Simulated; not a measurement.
# ZnSbLi2, a composed functional: a self-consistent calculation at fixed positions

Program: an electronic-structure code (development build), plane waves with its own PAW datasets. The cell is a known structure type with other elements put in, at an estimated volume. It was generated, and needn't be a real material.

## Input

Lengths are in Å, energies in eV and positions fractional. Keys for the starting density, mixing and convergence are left out.

```yaml
crystal:
  lattice:
    - [0.0, 3.28703, 3.28703]
    - [3.28703, 0.0, 3.28703]
    - [3.28703, 3.28703, 0.0]
  atoms:
    - { symbol: Zn, position: [0.75, 0.75, 0.75] }
    - { symbol: Sb, position: [0.5, 0.5, 0.5] }
    - { symbol: Li, position: [0.0, 0.0, 0.0] }
    - { symbol: Li, position: [0.25, 0.25, 0.25] }
kpoints:
  mp_grid: { grid: [5, 5, 5], shift: [0.0, 0.0, 0.0] }
magnetization:
  spin_polarized: false
scf:
  occupations: { method: fermi_dirac }
  lower_state_search: "off"
hamiltonian:
  pseudopotentials: { kind: paw }
  xc:
    exchange: { pbe: { weight: 1.0, kappa: 0.523, mu: 0.2417 } }
    correlation: { pbe: { weight: 1.0, beta: 0.0868 } }
basis:
  ecutwfc: 420
```

## Result

- Free energy: -10213.7144 eV per cell, -2553.4286 eV per atom (its zero depends on the PAW datasets)
- Energy extrapolated to zero smearing: -10213.6792 eV per cell
- Valence electrons: 33
- k-points at the start of the run: 10
- Spin: not polarised

Electrons near each atom are the smooth valence density's integral over a sphere (radii in Å: Zn 1.40, Sb 1.40, Li 1.40). The spheres may overlap, only waves up to 11 Å⁻¹ are summed, and the values aren't ionic charges.

| Atom | Electrons |
|---|---|
| Zn 1 | 11.22 |
| Sb 2 | 13.12 |
| Li 3 | 2.58 |
| Li 4 | 2.70 |

Long-wave Fourier components of the smooth valence density, as the integral over the cell of the density times exp(-iG·r), in electrons:

| h k l | d, Å | Re | Im |
|---|---|---|---|
| 1 1 1 | 3.796 | -8.46 | -7.35 |
| 0 0 1 | 3.796 | -8.46 | 7.35 |
| 0 1 0 | 3.796 | -8.46 | 7.35 |
| 1 0 0 | 3.796 | -8.46 | 7.35 |
| 0 1 1 | 3.287 | 0.69 | 0.00 |
| 1 0 1 | 3.287 | 0.69 | 0.00 |
| 1 1 0 | 3.287 | 0.69 | 0.00 |
| 1 2 1 | 2.324 | 17.2 | 0.00 |
| 2 1 1 | 2.324 | 17.2 | 0.00 |
| 0 1 -1 | 2.324 | 17.2 | 0.00 |
| 1 0 -1 | 2.324 | 17.2 | 0.00 |
| 1 1 2 | 2.324 | 17.2 | 0.00 |
| 1 -1 0 | 2.324 | 17.2 | 0.00 |
| 0 1 2 | 1.982 | -4.27 | -4.82 |

This state isn't known to be the ground state.
